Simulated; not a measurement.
# ErAs, PBE: a self-consistent calculation at fixed positions

Program: an electronic-structure code (development build), plane waves with its own PAW datasets. The cell is a known structure type with other elements put in, then strained and with its atoms displaced. It was generated, and needn't be a real material.

## Input

Lengths are in Å, energies in eV and positions fractional. Keys for the starting density, mixing and convergence are left out.

```yaml
crystal:
  lattice:
    - [0.029722, 2.852516, 2.854727]
    - [3.063479, -0.041559, 2.926009]
    - [3.048076, 2.908395, -0.026157]
  atoms:
    - { symbol: Er, position: [0.01929, 0.02862, 0.042187] }
    - { symbol: As, position: [0.51201, 0.532299, 0.488215] }
kpoints:
  mp_grid: { grid: [5, 5, 5], shift: [0.5, 0.0, 0.5] }
magnetization:
  spin_polarized: false
scf:
  occupations: { method: fermi_dirac }
  lower_state_search: "off"
hamiltonian:
  pseudopotentials: { kind: paw }
  xc: pbe
basis:
  ecutwfc: 420
```

## Result

- Free energy: -16944.5929 eV per cell, -8472.2964 eV per atom (its zero depends on the PAW datasets)
- Energy extrapolated to zero smearing: -16944.3206 eV per cell
- Valence electrons: 37
- k-points at the start of the run: 63
- Spin: not polarised

Electrons near each atom are the smooth valence density's integral over a sphere (radii in Å: Er 1.40, As 1.40). The spheres may overlap, only waves up to 11 Å⁻¹ are summed, and the values aren't ionic charges.

| Atom | Electrons |
|---|---|
| Er 1 | 19.96 |
| As 2 | 14.16 |

Long-wave Fourier components of the smooth valence density, as its integral over the cell times exp(-iG·r), in electrons:

| h k l | d, Å | Re | Im |
|---|---|---|---|
| 0 1 0 | 3.453 | 4.70 | -0.59 |
| 0 0 1 | 3.429 | 4.20 | -4.95 |
| 1 1 1 | 3.385 | 2.47 | -6.17 |
| 1 0 0 | 3.341 | 4.58 | -1.06 |
| 0 1 1 | 3.041 | 23.3 | -7.61 |
| 1 1 0 | 2.902 | 23.0 | -6.91 |
| 1 0 1 | 2.900 | 23.0 | -5.33 |
| 1 2 1 | 2.116 | 14.9 | -10.4 |
| 1 1 2 | 2.104 | 14.7 | -8.99 |
| 1 -1 0 | 2.093 | 18.1 | 1.59 |
| 0 1 -1 | 2.087 | 17.8 | -1.11 |
| 1 0 -1 | 2.083 | 18.0 | 0.44 |
| 2 1 1 | 2.018 | 14.9 | -8.55 |
| 0 2 1 | 1.829 | 1.39 | -3.27 |

This state isn't known to be the ground state.
